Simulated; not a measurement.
# Fe4C4O12, PBE: a self-consistent calculation at fixed positions

Program: an electronic-structure code (development build), plane waves with its own PAW datasets. The cell matches entry 9015075 of the Crystallography Open Database, at 1.039 times its volume per atom.

## Input

Lengths are in Å, energies in eV and positions fractional. Keys for the starting density, mixing and convergence are left out.

```yaml
crystal:
  lattice:
    - [2.3029814, 1.32962236, 4.68900786]
    - [-4.6059628, 2.65924472, 9.37801573]
    - [0.0, -2.65925485, 4.68900786]
  atoms:
    - { symbol: Fe, position: [0.0, 0.0, 0.0], spin: 4.0 }
    - { symbol: Fe, position: [0.0, 0.5, 0.0], spin: 4.0 }
    - { symbol: Fe, position: [0.5, 0.25, 0.5], spin: -4.0 }
    - { symbol: Fe, position: [0.5, 0.75, 0.5], spin: -4.0 }
    - { symbol: C, position: [0.25, 0.125, 0.25], spin: 0.0 }
    - { symbol: C, position: [0.25, 0.625, 0.25], spin: 0.0 }
    - { symbol: C, position: [0.75, 0.375, 0.75], spin: 0.0 }
    - { symbol: C, position: [0.75, 0.875, 0.75], spin: 0.0 }
    - { symbol: O, position: [0.5287, 0.48565, 0.25], spin: 0.0 }
    - { symbol: O, position: [0.5287, 0.98565, 0.25], spin: 0.0 }
    - { symbol: O, position: [0.25, 0.26435, 0.9713], spin: 0.0 }
    - { symbol: O, position: [0.25, 0.76435, 0.9713], spin: 0.0 }
    - { symbol: O, position: [0.9713, 0.125, 0.5287], spin: 0.0 }
    - { symbol: O, position: [0.9713, 0.625, 0.5287], spin: 0.0 }
    - { symbol: O, position: [0.4713, 0.01435, 0.75], spin: 0.0 }
    - { symbol: O, position: [0.4713, 0.51435, 0.75], spin: 0.0 }
    - { symbol: O, position: [0.75, 0.23565, 0.0287], spin: 0.0 }
    - { symbol: O, position: [0.75, 0.73565, 0.0287], spin: 0.0 }
    - { symbol: O, position: [0.0287, 0.375, 0.4713], spin: 0.0 }
    - { symbol: O, position: [0.0287, 0.875, 0.4713], spin: 0.0 }
kpoints:
  mp_grid: { grid: [5, 3, 5], shift: [0.5, 0.0, 0.5] }
magnetization:
  spin_polarized: true
scf:
  occupations: { method: gaussian, width: 0.0865 }
hamiltonian:
  pseudopotentials: { kind: paw }
  xc: pbe
basis:
  ecutwfc: 420
```

## Result

- Free energy: -25727.2333 eV per cell, -1286.3617 eV per atom (its zero depends on the PAW datasets)
- Energy extrapolated to zero smearing: -25727.2225 eV per cell
- Valence electrons: 152
- k-points at the start of the run: 38
- Spin: collinear
- Total spin moment of the cell: about 0.1 μB

Electrons near each atom are the smooth valence density's integral over a sphere (radii in Å: Fe 1.40, C 1.06, O 0.95). The spheres may overlap, only waves up to 11 Å⁻¹ are summed, and the values aren't ionic charges. The spin moments are the program's own, from other spheres that don't overlap.

| Atom | Electrons | Spin moment, μB |
|---|---|---|
| Fe 1 | 15.80 | 3.23 |
| Fe 2 | 15.80 | 3.23 |
| Fe 3 | 15.80 | -3.23 |
| Fe 4 | 15.80 | -3.23 |
| C 5 | 6.01 | 0.00 |
| C 6 | 6.01 | 0.00 |
| C 7 | 6.01 | 0.00 |
| C 8 | 6.01 | 0.00 |
| O 9 | 6.03 | 0.00 |
| O 10 | 6.03 | 0.00 |
| O 11 | 6.03 | 0.00 |
| O 12 | 6.03 | 0.00 |
| O 13 | 6.03 | 0.00 |
| O 14 | 6.03 | 0.00 |
| O 15 | 6.03 | 0.00 |
| O 16 | 6.03 | 0.00 |
| O 17 | 6.03 | 0.00 |
| O 18 | 6.03 | 0.00 |
| O 19 | 6.03 | 0.00 |
| O 20 | 6.03 | 0.00 |

Long-wave Fourier components of the smooth valence density, as its integral over the cell times exp(-iG·r), in electrons:

| h k l | d, Å | Re | Im |
|---|---|---|---|
| 0 2 0 | 3.838 | -0.05 | 0.00 |
| 1 0 0 | 3.838 | 0.05 | 0.00 |
| 0 2 1 | 3.470 | 27.1 | 0.00 |
| 1 0 1 | 3.470 | 27.1 | 0.00 |
| 1 2 0 | 3.470 | 27.0 | 0.00 |
| 1 2 2 | 2.638 | 59.5 | 0.00 |
| 1 4 1 | 2.638 | 59.4 | 0.00 |
| 2 2 1 | 2.638 | 59.4 | 0.00 |
| 2 4 2 | 2.345 | -10.9 | 0.00 |
| 1 -2 0 | 2.303 | 25.2 | 0.00 |
| 0 2 -1 | 2.303 | 25.0 | 0.00 |
| 1 0 -1 | 2.303 | 25.0 | 0.00 |
| 1 4 2 | 2.299 | -0.31 | 0.00 |
| 2 2 2 | 2.299 | 0.31 | 0.00 |

This state isn't known to be the ground state.
